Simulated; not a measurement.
# I8O2, a composed functional: a self-consistent calculation at fixed positions

Program: an electronic-structure code (development build), plane waves with its own PAW datasets. The cell is a crystal's, with a point defect. It was generated, and needn't be a real material.

## Input

Lengths are in Å, energies in eV and positions fractional. Keys for the starting density, mixing and convergence are left out.

```yaml
crystal:
  lattice:
    - [-4.812932, 6.146061, 0.021258]
    - [4.770589, -0.011469, 6.190803]
    - [4.778754, 6.119462, -0.017634]
  atoms:
    - { symbol: I, position: [0.503683, 0.984841, 0.500209] }
    - { symbol: I, position: [0.495827, 0.009471, 0.99917] }
    - { symbol: I, position: [0.992961, 0.494388, 0.49879] }
    - { symbol: I, position: [0.494991, 0.49429, 0.499612] }
    - { symbol: O, position: [0.316091, 0.64437, 0.944499] }
    - { symbol: I, position: [0.930329, 0.846086, 0.314234] }
    - { symbol: I, position: [0.681142, 0.347584, 0.074874] }
    - { symbol: I, position: [0.061384, 0.131848, 0.66197] }
    - { symbol: I, position: [0.649343, 0.272427, 0.623861] }
    - { symbol: O, position: [0.390848, 0.757759, 0.374543] }
kpoints:
  mp_grid: { grid: [3, 3, 3], shift: [0.0, 0.5, 0.5] }
magnetization:
  spin_polarized: false
scf:
  occupations: { method: fermi_dirac }
  lower_state_search: "off"
hamiltonian:
  pseudopotentials: { kind: paw }
  xc: { exchange: { b88: 0.47, rpw86: 0.53 }, correlation: lda }
basis:
  ecutwfc: 420
```

## Result

- Free energy: -62033.5149 eV per cell, -6203.3515 eV per atom (its zero depends on the PAW datasets)
- Energy extrapolated to zero smearing: -62033.3160 eV per cell
- Valence electrons: 148
- k-points at the start of the run: 14
- Spin: not polarised

Electrons near each atom are the smooth valence density's integral over a sphere (radii in Å: I 1.40, O 0.95). The spheres may overlap, only waves up to 11 Å⁻¹ are summed, and the values aren't ionic charges.

| Atom | Electrons |
|---|---|
| I 1 | 15.02 |
| I 2 | 15.11 |
| I 3 | 15.36 |
| I 4 | 15.16 |
| O 5 | 5.24 |
| I 6 | 15.11 |
| I 7 | 15.10 |
| I 8 | 15.10 |
| I 9 | 15.74 |
| O 10 | 5.46 |

Long-wave Fourier components of the smooth valence density, as its integral over the cell times exp(-iG·r), in electrons:

| h k l | d, Å | Re | Im |
|---|---|---|---|
| 1 0 0 | 6.487 | -23.9 | 17.4 |
| 0 0 1 | 6.460 | -38.9 | 0.49 |
| 1 -1 0 | 6.448 | -27.4 | -14.7 |
| 0 1 1 | 6.425 | 38.8 | 1.61 |
| 0 1 0 | 6.210 | 4.48 | -15.5 |
| 1 0 1 | 6.133 | -3.27 | -1.09 |
| 1 -1 -1 | 4.796 | -1.40 | -2.55 |
| 1 1 1 | 4.365 | 16.2 | 4.36 |
| 1 -1 1 | 4.362 | -18.3 | -6.89 |
| 1 0 -1 | 3.811 | -14.9 | 1.60 |
| 2 -1 0 | 3.788 | 57.0 | -5.14 |
| 1 -2 -1 | 3.781 | 16.2 | -5.46 |
| 0 1 2 | 3.768 | -56.7 | -3.15 |
| 1 1 0 | 3.643 | 12.4 | 0.69 |

This state isn't known to be the ground state.
